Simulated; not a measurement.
# IrMn3Bi, PBE: a self-consistent calculation at fixed positions

Program: an electronic-structure code (development build), plane waves with its own PAW datasets. The cell is a known structure type with other elements put in, at an estimated volume. It was generated, and needn't be a real material.

## Input

Lengths are in Å, energies in eV and positions fractional. Keys for the starting density, mixing and convergence are left out.

```yaml
crystal:
  lattice:
    - [4.377685, 0.0, 0.0]
    - [0.0, 4.377685, 0.0]
    - [0.0, 0.0, 4.377685]
  atoms:
    - { symbol: Ir, position: [0.0, 0.0, 0.0] }
    - { symbol: Mn, position: [0.0, 0.5, 0.5] }
    - { symbol: Mn, position: [0.5, 0.0, 0.5] }
    - { symbol: Mn, position: [0.5, 0.5, 0.0] }
    - { symbol: Bi, position: [0.5, 0.5, 0.5] }
kpoints:
  mp_grid: { grid: [4, 4, 4], shift: [0.0, 0.0, 0.0] }
magnetization:
  spin_polarized: false
scf:
  occupations: { method: fermi_dirac }
  lower_state_search: "off"
hamiltonian:
  pseudopotentials: { kind: paw }
  xc: pbe
basis:
  ecutwfc: 420
```

## Result

- Free energy: -36013.9807 eV per cell, -7202.7961 eV per atom (its zero depends on the PAW datasets)
- Energy extrapolated to zero smearing: -36013.7622 eV per cell
- Valence electrons: 77
- k-points at the start of the run: 10
- Spin: not polarised

Electrons near each atom are the smooth valence density's integral over a sphere (radii in Å: Ir 1.40, Mn 1.40, Bi 1.40). The spheres may overlap, only waves up to 11 Å⁻¹ are summed, and the values aren't ionic charges.

| Atom | Electrons |
|---|---|
| Ir 1 | 15.41 |
| Mn 2 | 15.02 |
| Mn 3 | 15.02 |
| Mn 4 | 15.02 |
| Bi 5 | 14.42 |

Long-wave Fourier components of the smooth valence density, as its integral over the cell times exp(-iG·r), in electrons:

| h k l | d, Å | Re | Im |
|---|---|---|---|
| 0 0 1 | 4.378 | -10.2 | 0.00 |
| 0 1 0 | 4.378 | -10.2 | 0.00 |
| 1 0 0 | 4.378 | -10.2 | 0.00 |
| 0 1 1 | 3.095 | 7.73 | 0.00 |
| 0 1 -1 | 3.095 | 7.73 | 0.00 |
| 1 0 1 | 3.095 | 7.73 | 0.00 |
| 1 0 -1 | 3.095 | 7.73 | 0.00 |
| 1 1 0 | 3.095 | 7.73 | 0.00 |
| 1 -1 0 | 3.095 | 7.73 | 0.00 |
| 1 1 1 | 2.527 | 29.4 | 0.00 |
| 1 1 -1 | 2.527 | 29.4 | 0.00 |
| 1 -1 1 | 2.527 | 29.4 | 0.00 |
| 1 -1 -1 | 2.527 | 29.4 | 0.00 |
| 0 0 2 | 2.189 | 36.3 | 0.00 |

This state isn't known to be the ground state.
